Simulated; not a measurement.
# Se7As2Hg2, r2SCAN: a self-consistent calculation at fixed positions

Program: an electronic-structure code (development build), plane waves with its own PAW datasets. The cell is a known structure type with other elements put in, at an estimated volume. It was generated, and needn't be a real material.

## Input

Lengths are in Å, energies in eV and positions fractional. Keys for the starting density, mixing and convergence are left out.

```yaml
crystal:
  lattice:
    - [0.0, 6.170542, 0.0]
    - [5.764432, -3.085271, 0.0]
    - [2.058496, 0.0, -8.361789]
  atoms:
    - { symbol: Se, position: [0.7886, 0.0526, 0.7638] }
    - { symbol: Se, position: [0.736, 0.9474, 0.2362] }
    - { symbol: Se, position: [0.6253, 0.5186, 0.6437] }
    - { symbol: Se, position: [0.1067, 0.4814, 0.3563] }
    - { symbol: As, position: [0.9208, 0.8262, 0.7056] }
    - { symbol: As, position: [0.0946, 0.1738, 0.2944] }
    - { symbol: Hg, position: [0.2092, 0.4184, 0.8025] }
    - { symbol: Hg, position: [0.7908, 0.5816, 0.1975] }
    - { symbol: Se, position: [0.1217, 0.7466, 0.8926] }
    - { symbol: Se, position: [0.3751, 0.2534, 0.1074] }
    - { symbol: Se, position: [0.2188, 0.0, 0.5] }
kpoints:
  mp_grid: { grid: [4, 3, 2], shift: [0.0, 0.0, 0.5] }
magnetization:
  spin_polarized: false
scf:
  occupations: { method: fermi_dirac }
  lower_state_search: "off"
hamiltonian:
  pseudopotentials: { kind: paw }
  xc: r2scan
basis:
  ecutwfc: 500
```

## Result

- Free energy: -75730.5651 eV per cell, -6884.5968 eV per atom (its zero depends on the PAW datasets)
- Energy extrapolated to zero smearing: -75730.5651 eV per cell
- Valence electrons: 182
- k-points at the start of the run: 12
- Spin: not polarised

Electrons near each atom are the smooth valence density's integral over a sphere (radii in Å: Se 1.40, As 1.40, Hg 1.40). The spheres may overlap, only waves up to 11 Å⁻¹ are summed, and the values aren't ionic charges.

| Atom | Electrons |
|---|---|
| Se 1 | 15.19 |
| Se 2 | 15.19 |
| Se 3 | 15.19 |
| Se 4 | 15.19 |
| As 5 | 15.01 |
| As 6 | 15.01 |
| Hg 7 | 18.53 |
| Hg 8 | 18.53 |
| Se 9 | 15.19 |
| Se 10 | 15.19 |
| Se 11 | 15.28 |

Long-wave Fourier components of the smooth valence density, as its integral over the cell times exp(-iG·r), in electrons:

| h k l | d, Å | Re | Im |
|---|---|---|---|
| 0 0 1 | 8.362 | -3.24 | 0.00 |
| 0 1 0 | 5.597 | -5.79 | 0.00 |
| 1 0 0 | 5.404 | 36.6 | -5.45 |
| 1 -1 0 | 5.404 | 36.6 | -5.45 |
| 0 1 1 | 5.270 | -24.6 | 0.00 |
| 1 0 1 | 4.798 | -2.49 | 1.52 |
| 1 -1 -1 | 4.798 | -2.49 | 1.52 |
| 1 0 -1 | 4.317 | -9.09 | -0.98 |
| 1 -1 1 | 4.317 | -9.09 | -0.98 |
| 0 1 -1 | 4.209 | 9.00 | 0.00 |
| 0 0 2 | 4.181 | -57.1 | 0.00 |
| 0 1 2 | 3.815 | 5.66 | 0.00 |
| 1 0 2 | 3.509 | 16.8 | -3.52 |
| 1 -1 -2 | 3.509 | 16.8 | -3.52 |

This state isn't known to be the ground state.
